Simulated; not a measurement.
# Sn2DySi2, PBE: a self-consistent calculation at fixed positions

Program: an electronic-structure code (development build), plane waves with its own PAW datasets. The cell is a known structure type with other elements put in, then strained and with its atoms displaced. It was generated, and needn't be a real material.

## Input

Lengths are in Å, energies in eV and positions fractional. Keys for the starting density, mixing and convergence are left out.

```yaml
crystal:
  lattice:
    - [-0.046219, 4.657734, 0.011321]
    - [4.465973, -0.046219, 0.110047]
    - [2.08419, 2.292828, -5.150232]
  atoms:
    - { symbol: Sn, position: [0.377972, 0.38643, 0.257183] }
    - { symbol: Sn, position: [0.625164, 0.638301, 0.734233] }
    - { symbol: Dy, position: [0.001118, 0.004861, 0.001873] }
    - { symbol: Si, position: [0.757372, 0.23636, 0.500932] }
    - { symbol: Si, position: [0.246745, 0.73728, 0.504745] }
kpoints:
  mp_grid: { grid: [4, 4, 4], shift: [0.5, 0.0, 0.0] }
magnetization:
  spin_polarized: false
scf:
  occupations: { method: fermi_dirac }
  lower_state_search: "off"
hamiltonian:
  pseudopotentials: { kind: paw }
  xc: pbe
basis:
  ecutwfc: 420
```

## Result

- Free energy: -23920.6254 eV per cell, -4784.1251 eV per atom (its zero depends on the PAW datasets)
- Energy extrapolated to zero smearing: -23920.2245 eV per cell
- Valence electrons: 56
- k-points at the start of the run: 32
- Spin: not polarised

Electrons near each atom are the smooth valence density's integral over a sphere (radii in Å: Sn 1.40, Dy 1.40, Si 1.40). The spheres may overlap, only waves up to 11 Å⁻¹ are summed, and the values aren't ionic charges.

| Atom | Electrons |
|---|---|
| Sn 1 | 12.55 |
| Sn 2 | 12.58 |
| Dy 3 | 17.85 |
| Si 4 | 3.40 |
| Si 5 | 3.43 |

Long-wave Fourier components of the smooth valence density, as its integral over the cell times exp(-iG·r), in electrons:

| h k l | d, Å | Re | Im |
|---|---|---|---|
| 0 0 1 | 5.206 | 9.69 | -0.15 |
| 1 0 0 | 4.260 | 0.75 | 0.03 |
| 1 0 1 | 4.242 | 1.89 | -0.51 |
| 0 1 0 | 4.175 | 0.90 | 0.65 |
| 0 1 1 | 4.030 | 1.70 | 0.02 |
| 1 -1 0 | 3.255 | 28.1 | 1.77 |
| 1 1 1 | 3.189 | 27.7 | -1.84 |
| 0 1 -1 | 2.807 | 23.7 | -1.44 |
| 1 -1 1 | 2.800 | 12.5 | -0.19 |
| 1 0 -1 | 2.791 | 23.4 | -0.36 |
| 1 0 2 | 2.775 | 24.2 | 0.17 |
| 1 1 0 | 2.768 | 13.7 | -0.33 |
| 1 -1 -1 | 2.721 | 12.5 | 0.24 |
| 0 1 2 | 2.677 | 23.3 | -0.90 |

This state isn't known to be the ground state.
